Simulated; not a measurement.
# FeI2, PBE0: a self-consistent calculation at fixed positions

Program: an electronic-structure code (development build), plane waves with its own PAW datasets. The cell is a known structure type with other elements put in, at an estimated volume. It was generated, and needn't be a real material.

## Input

Lengths are in Å, energies in eV and positions fractional. Keys for the starting density, mixing and convergence are left out.

```yaml
crystal:
  lattice:
    - [4.122937, 0.0, 0.0]
    - [-2.061468, 3.570571, 0.0]
    - [0.0, 0.0, 6.801972]
  atoms:
    - { symbol: Fe, position: [0.0, 0.0, 0.0] }
    - { symbol: I, position: [0.33333, 0.66667, 0.25] }
    - { symbol: I, position: [0.66667, 0.33333, 0.75] }
kpoints:
  mp_grid: { grid: [3, 3, 2], shift: [0, 0, 0] }
magnetization:
  spin_polarized: false
scf:
  occupations: { method: fermi_dirac }
hamiltonian:
  pseudopotentials: { kind: paw }
  xc: pbe0
basis:
  ecutwfc: 420
```

## Result

The hybrid ran on the mesh above. Its free energy and density were then corrected to a 5×5×3 mesh, by adding the change that a PBE run showed between the two meshes.

- Free energy: -19511.9086 eV per cell, -6503.9695 eV per atom (its zero depends on the PAW datasets)
- Valence electrons: 50
- k-points at the start of the run: 6
- Spin: not polarised

Electrons near each atom are the smooth valence density's integral over a sphere (radii in Å: Fe 1.40, I 1.40). The spheres may overlap, only waves up to 11 Å⁻¹ are summed, and the values aren't ionic charges.

| Atom | Electrons |
|---|---|
| Fe 1 | 14.92 |
| I 2 | 15.06 |
| I 3 | 15.06 |

Long-wave Fourier components of the smooth valence density, as its integral over the cell times exp(-iG·r), in electrons:

| h k l | d, Å | Re | Im |
|---|---|---|---|
| 0 0 1 | 6.802 | 14.8 | 0.00 |
| 0 1 0 | 3.571 | 0.81 | 0.00 |
| 1 0 0 | 3.571 | 0.81 | 0.00 |
| 1 -1 0 | 3.571 | 0.81 | 0.00 |
| 0 0 2 | 3.401 | -10.2 | 0.00 |
| 0 1 1 | 3.162 | 29.9 | 0.00 |
| 0 1 -1 | 3.162 | -6.64 | 0.00 |
| 1 0 1 | 3.162 | -6.64 | 0.00 |
| 1 0 -1 | 3.162 | 29.9 | 0.00 |
| 1 -1 1 | 3.162 | 29.9 | 0.00 |
| 1 -1 -1 | 3.162 | -6.64 | 0.00 |
| 0 1 2 | 2.463 | 18.3 | 0.00 |
| 0 1 -2 | 2.463 | 18.3 | 0.00 |
| 1 0 2 | 2.463 | 18.3 | 0.00 |

This state isn't known to be the ground state.
